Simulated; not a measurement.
# IrBCd4Na6O12, RPBE: a self-consistent calculation at fixed positions

Program: an electronic-structure code (development build), plane waves with its own PAW datasets. The cell is a crystal's, with a point defect. It was generated, and needn't be a real material.

## Input

Lengths are in Å, energies in eV and positions fractional. Keys for the starting density, mixing and convergence are left out.

```yaml
crystal:
  lattice:
    - [3.857672, 0.20507, 5.474852]
    - [2.795819, -4.831855, -0.090861]
    - [4.978241, 4.886378, -5.309241]
  atoms:
    - { symbol: Ir, position: [0.995029, 0.985586, 0.982573] }
    - { symbol: B, position: [0.512774, 0.502674, 0.49379] }
    - { symbol: Cd, position: [0.331806, 0.973992, 0.321358] }
    - { symbol: Cd, position: [0.851778, 0.468327, 0.826797] }
    - { symbol: Cd, position: [0.176479, 0.528171, 0.1883] }
    - { symbol: Cd, position: [0.667843, 0.011633, 0.672586] }
    - { symbol: Na, position: [0.977738, 0.469303, 0.492232] }
    - { symbol: Na, position: [0.498251, 0.979304, 0.01488] }
    - { symbol: Na, position: [0.124821, 0.992585, 0.639298] }
    - { symbol: Na, position: [0.660064, 0.501136, 0.173006] }
    - { symbol: Na, position: [0.35395, 0.485923, 0.829714] }
    - { symbol: Na, position: [0.811874, 0.997841, 0.326287] }
    - { symbol: O, position: [0.211845, 0.717812, 0.422547] }
    - { symbol: O, position: [0.700853, 0.22122, 0.919483] }
    - { symbol: O, position: [0.127928, 0.235323, 0.934362] }
    - { symbol: O, position: [0.672632, 0.706773, 0.425468] }
    - { symbol: O, position: [0.323593, 0.78289, 0.07039] }
    - { symbol: O, position: [0.779502, 0.305382, 0.567585] }
    - { symbol: O, position: [0.353806, 0.284805, 0.580212] }
    - { symbol: O, position: [0.860843, 0.78954, 0.06052] }
    - { symbol: O, position: [0.48758, 0.254119, 0.27603] }
    - { symbol: O, position: [0.013103, 0.768506, 0.786816] }
    - { symbol: O, position: [0.014429, 0.198885, 0.2231] }
    - { symbol: O, position: [0.520203, 0.704453, 0.708006] }
kpoints:
  mp_grid: { grid: [3, 4, 2], shift: [0.0, 0.5, 0.5] }
magnetization:
  spin_polarized: false
scf:
  occupations: { method: fermi_dirac }
  lower_state_search: "off"
hamiltonian:
  pseudopotentials: { kind: paw }
  xc: rpbe
basis:
  ecutwfc: 420
```

## Result

- Free energy: -60913.8378 eV per cell, -2538.0766 eV per atom (its zero depends on the PAW datasets)
- Energy extrapolated to zero smearing: -60913.6305 eV per cell
- Valence electrons: 226
- k-points at the start of the run: 12
- Spin: not polarised

Electrons near each atom are the smooth valence density's integral over a sphere (radii in Å: Ir 1.40, B 1.15, Cd 1.40, Na 1.40, O 0.95). The spheres may overlap, only waves up to 11 Å⁻¹ are summed, and the values aren't ionic charges.

| Atom | Electrons |
|---|---|
| Ir 1 | 16.35 |
| B 2 | 2.04 |
| Cd 3 | 18.79 |
| Cd 4 | 18.80 |
| Cd 5 | 18.72 |
| Cd 6 | 18.68 |
| Na 7 | 8.59 |
| Na 8 | 8.63 |
| Na 9 | 8.38 |
| Na 10 | 8.37 |
| Na 11 | 8.42 |
| Na 12 | 8.43 |
| O 13 | 5.57 |
| O 14 | 5.60 |
| O 15 | 5.63 |
| O 16 | 5.53 |
| O 17 | 5.61 |
| O 18 | 5.58 |
| O 19 | 5.47 |
| O 20 | 5.69 |
| O 21 | 5.54 |
| O 22 | 5.66 |
| O 23 | 5.56 |
| O 24 | 5.49 |

Long-wave Fourier components of the smooth valence density, as its integral over the cell times exp(-iG·r), in electrons:

| h k l | d, Å | Re | Im |
|---|---|---|---|
| 0 0 1 | 8.558 | 10.5 | -1.66 |
| 1 0 0 | 6.451 | 12.3 | 2.64 |
| 1 0 -1 | 5.446 | 51.8 | -6.32 |
| 0 1 0 | 5.341 | 11.1 | 1.72 |
| 1 0 1 | 4.900 | -16.9 | 3.73 |
| 0 1 -1 | 4.889 | -12.1 | 3.96 |
| 1 1 0 | 4.666 | -0.39 | -0.41 |
| 1 1 -1 | 4.530 | 12.0 | 0.49 |
| 0 0 2 | 4.279 | -18.2 | 2.78 |
| 0 1 1 | 4.241 | 2.02 | -0.17 |
| 1 1 1 | 3.768 | 8.10 | 4.31 |
| 1 0 -2 | 3.760 | 11.6 | -4.14 |
| 1 -1 0 | 3.720 | -20.6 | 2.68 |
| 0 1 -2 | 3.630 | 10.1 | 4.24 |

This state isn't known to be the ground state.
